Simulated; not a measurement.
# NbAs2Mn2, a composed functional: a self-consistent calculation at fixed positions

Program: an electronic-structure code (development build), plane waves with its own PAW datasets. The cell is a known structure type with other elements put in, then strained and with its atoms displaced. It was generated, and needn't be a real material.

## Input

Lengths are in Å, energies in eV and positions fractional. Keys for the starting density, mixing and convergence are left out.

```yaml
crystal:
  lattice:
    - [-0.010358, 3.81062, -0.002752]
    - [3.763322, -0.010358, -0.002915]
    - [1.881198, 1.904583, -6.038777]
  atoms:
    - { symbol: Nb, position: [0.958636, 0.973878, 0.002826] }
    - { symbol: As, position: [0.343705, 0.413167, 0.303089] }
    - { symbol: As, position: [0.656996, 0.625069, 0.721242] }
    - { symbol: Mn, position: [0.727921, 0.257471, 0.507549] }
    - { symbol: Mn, position: [0.273312, 0.786428, 0.486154] }
kpoints:
  mp_grid: { grid: [5, 5, 3], shift: [0.5, 0.5, 0.5] }
magnetization:
  spin_polarized: false
scf:
  occupations: { method: fermi_dirac }
  lower_state_search: "off"
hamiltonian:
  pseudopotentials: { kind: paw }
  xc: { exchange: { pbe: 0.16, rpbe: 0.84 }, correlation: pbesol }
basis:
  ecutwfc: 420
```

## Result

- Free energy: -22111.9574 eV per cell, -4422.3915 eV per atom (its zero depends on the PAW datasets)
- Energy extrapolated to zero smearing: -22111.7986 eV per cell
- Valence electrons: 73
- k-points at the start of the run: 38
- Spin: not polarised

Electrons near each atom are the smooth valence density's integral over a sphere (radii in Å: Nb 1.40, As 1.40, Mn 1.40). The spheres may overlap, only waves up to 11 Å⁻¹ are summed, and the values aren't ionic charges.

| Atom | Electrons |
|---|---|
| Nb 1 | 10.87 |
| As 2 | 14.82 |
| As 3 | 14.49 |
| Mn 4 | 15.20 |
| Mn 5 | 15.28 |

Long-wave Fourier components of the smooth valence density, as its integral over the cell times exp(-iG·r), in electrons:

| h k l | d, Å | Re | Im |
|---|---|---|---|
| 0 0 1 | 6.036 | -23.1 | -0.22 |
| 1 0 1 | 3.635 | -5.32 | 3.18 |
| 1 0 0 | 3.632 | -7.98 | 2.14 |
| 0 1 1 | 3.594 | -1.34 | 2.99 |
| 0 1 0 | 3.591 | -7.53 | 3.15 |
| 0 0 2 | 3.018 | 10.3 | 3.29 |
| 1 0 2 | 2.769 | 22.6 | -1.27 |
| 1 0 -1 | 2.765 | 28.0 | 2.93 |
| 0 1 2 | 2.751 | 23.1 | -4.18 |
| 0 1 -1 | 2.746 | 17.9 | 0.94 |
| 1 -1 0 | 2.685 | 4.15 | 0.05 |
| 1 1 1 | 2.670 | 4.25 | 1.03 |
| 1 -1 -1 | 2.453 | 13.7 | 0.81 |
| 1 -1 1 | 2.453 | 24.1 | 3.22 |

This state isn't known to be the ground state.
